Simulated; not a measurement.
# Mn2O2Ga2, HSE06: a self-consistent calculation at fixed positions

Program: an electronic-structure code (development build), plane waves with its own PAW datasets. The cell is a known structure type with other elements put in, at an estimated volume. It was generated, and needn't be a real material.

## Input

Lengths are in Å, energies in eV and positions fractional. Keys for the starting density, mixing and convergence are left out.

```yaml
crystal:
  lattice:
    - [3.49533712, 0.0, 0.0]
    - [0.0, 3.49533712, 0.0]
    - [0.0, 0.0, 7.87443819]
  atoms:
    - { symbol: Mn, position: [0.0, 0.5, 0.27], spin: 4.5 }
    - { symbol: Mn, position: [0.5, 0.0, 0.73], spin: 4.5 }
    - { symbol: O, position: [0.0, 0.5, 0.625] }
    - { symbol: O, position: [0.5, 0.0, 0.375] }
    - { symbol: Ga, position: [0.0, 0.0, 0.0] }
    - { symbol: Ga, position: [0.5, 0.5, 0.0] }
kpoints:
  mp_grid: { grid: [3, 3, 1], shift: [0, 0, 0] }
magnetization:
  spin_polarized: true
scf:
  occupations: { method: fermi_dirac }
hamiltonian:
  pseudopotentials: { kind: paw }
  xc: hse06
basis:
  ecutwfc: 420
```

## Result

The hybrid ran on the mesh above. Its free energy and density were then corrected to a 5×5×3 mesh, by adding the change that a PBE run showed between the two meshes.

- Free energy: -16492.5602 eV per cell, -2748.7600 eV per atom (its zero depends on the PAW datasets)
- Valence electrons: 68
- Spin: collinear
- Total spin moment of the cell: about 7.8 μB

Electrons near each atom are the smooth valence density's integral over a sphere (radii in Å: Mn 1.40, O 0.95, Ga 1.40). The spheres may overlap, only waves up to 11 Å⁻¹ are summed, and the values aren't ionic charges. The spin moments are the program's own, from other spheres that don't overlap.

| Atom | Electrons | Spin moment, μB |
|---|---|---|
| Mn 1 | 13.61 | 4.39 |
| Mn 2 | 13.61 | 4.39 |
| O 3 | 5.37 | 0.60 |
| O 4 | 5.37 | 0.59 |
| Ga 5 | 12.31 | -0.08 |
| Ga 6 | 12.31 | -0.08 |

Long-wave Fourier components of the smooth valence density, as its integral over the cell times exp(-iG·r), in electrons:

| h k l | d, Å | Re | Im |
|---|---|---|---|
| 0 0 1 | 7.874 | 12.5 | 0.00 |
| 0 0 2 | 3.937 | -2.08 | 0.00 |
| 0 1 1 | 3.195 | 0.00 | 14.5 |
| 0 1 -1 | 3.195 | 0.00 | -14.5 |
| 1 0 1 | 3.195 | 0.00 | -14.5 |
| 1 0 -1 | 3.195 | 0.00 | 14.5 |
| 0 0 3 | 2.625 | 29.1 | 0.00 |
| 0 1 2 | 2.614 | 0.00 | 3.52 |
| 0 1 -2 | 2.614 | 0.00 | -3.52 |
| 1 0 2 | 2.614 | 0.00 | -3.52 |
| 1 0 -2 | 2.614 | 0.00 | 3.52 |
| 1 1 0 | 2.472 | -9.58 | 0.00 |
| 1 -1 0 | 2.472 | -9.58 | 0.00 |
| 1 1 1 | 2.358 | 22.7 | 0.00 |

This state isn't known to be the ground state.
